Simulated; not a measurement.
# Br4Rb2, a composed functional: a self-consistent calculation at fixed positions

Program: an electronic-structure code (development build), plane waves with its own PAW datasets. The cell is a known structure type with other elements put in, then strained and with its atoms displaced. It was generated, and needn't be a real material.

## Input

Lengths are in Å, energies in eV and positions fractional. Keys for the starting density, mixing and convergence are left out.

```yaml
crystal:
  lattice:
    - [2.178338, 3.819493, -0.041134]
    - [-2.188119, 3.825139, -0.128907]
    - [0.276667, -0.30945, 13.570821]
  atoms:
    - { symbol: Br, position: [0.323811, 0.344413, 0.996224] }
    - { symbol: Br, position: [0.66122, 0.672821, 0.494962] }
    - { symbol: Rb, position: [0.336285, 0.322652, 0.372722] }
    - { symbol: Rb, position: [0.675604, 0.634371, 0.87141] }
    - { symbol: Br, position: [0.988121, 0.987862, 0.251211] }
    - { symbol: Br, position: [0.986047, 0.016954, 0.75066] }
kpoints:
  mp_grid: { grid: [3, 3, 1], shift: [0, 0, 0] }
magnetization:
  spin_polarized: false
scf:
  occupations: { method: fermi_dirac, width: 0.0432 }
hamiltonian:
  pseudopotentials: { kind: paw }
  xc: { preset: r2scan0, exx: 0.06 }
basis:
  ecutwfc: 500
```

## Result

The hybrid ran on the mesh above. Its free energy and density were then corrected to a 5×5×2 mesh, by adding the change that an r2SCAN run showed between the two meshes.

- Free energy: -17730.1468 eV per cell, -2955.0245 eV per atom (its zero depends on the PAW datasets)
- Valence electrons: 46
- k-points at the start of the run: 5
- Spin: not polarised

Electrons near each atom are the smooth valence density's integral over a sphere (radii in Å: Br 1.40, Rb 1.40). The spheres may overlap, only waves up to 11 Å⁻¹ are summed, and the values aren't ionic charges.

| Atom | Electrons |
|---|---|
| Br 1 | 5.98 |
| Br 2 | 5.98 |
| Rb 3 | 7.57 |
| Rb 4 | 7.58 |
| Br 5 | 5.98 |
| Br 6 | 5.99 |

Long-wave Fourier components of the smooth valence density, as its integral over the cell times exp(-iG·r), in electrons:

| h k l | d, Å | Re | Im |
|---|---|---|---|
| 0 0 1 | 13.552 | -0.07 | -0.01 |
| 0 0 2 | 6.776 | -0.56 | 15.6 |
| 0 0 3 | 4.517 | -0.04 | -0.23 |
| 1 1 0 | 3.819 | -0.89 | 0.04 |
| 0 1 0 | 3.791 | -2.01 | -0.77 |
| 1 0 0 | 3.787 | -1.09 | 0.68 |
| 1 1 -1 | 3.720 | -6.48 | -0.37 |
| 0 1 -1 | 3.707 | 4.11 | 0.14 |
| 1 0 1 | 3.659 | -5.82 | -0.17 |
| 1 0 -1 | 3.635 | 6.88 | -0.65 |
| 1 1 1 | 3.634 | 7.68 | 0.97 |
| 0 1 1 | 3.598 | -6.28 | -1.48 |
| 1 1 -2 | 3.393 | -10.6 | 4.11 |
| 0 1 -2 | 3.393 | -10.9 | 5.67 |

This state isn't known to be the ground state.
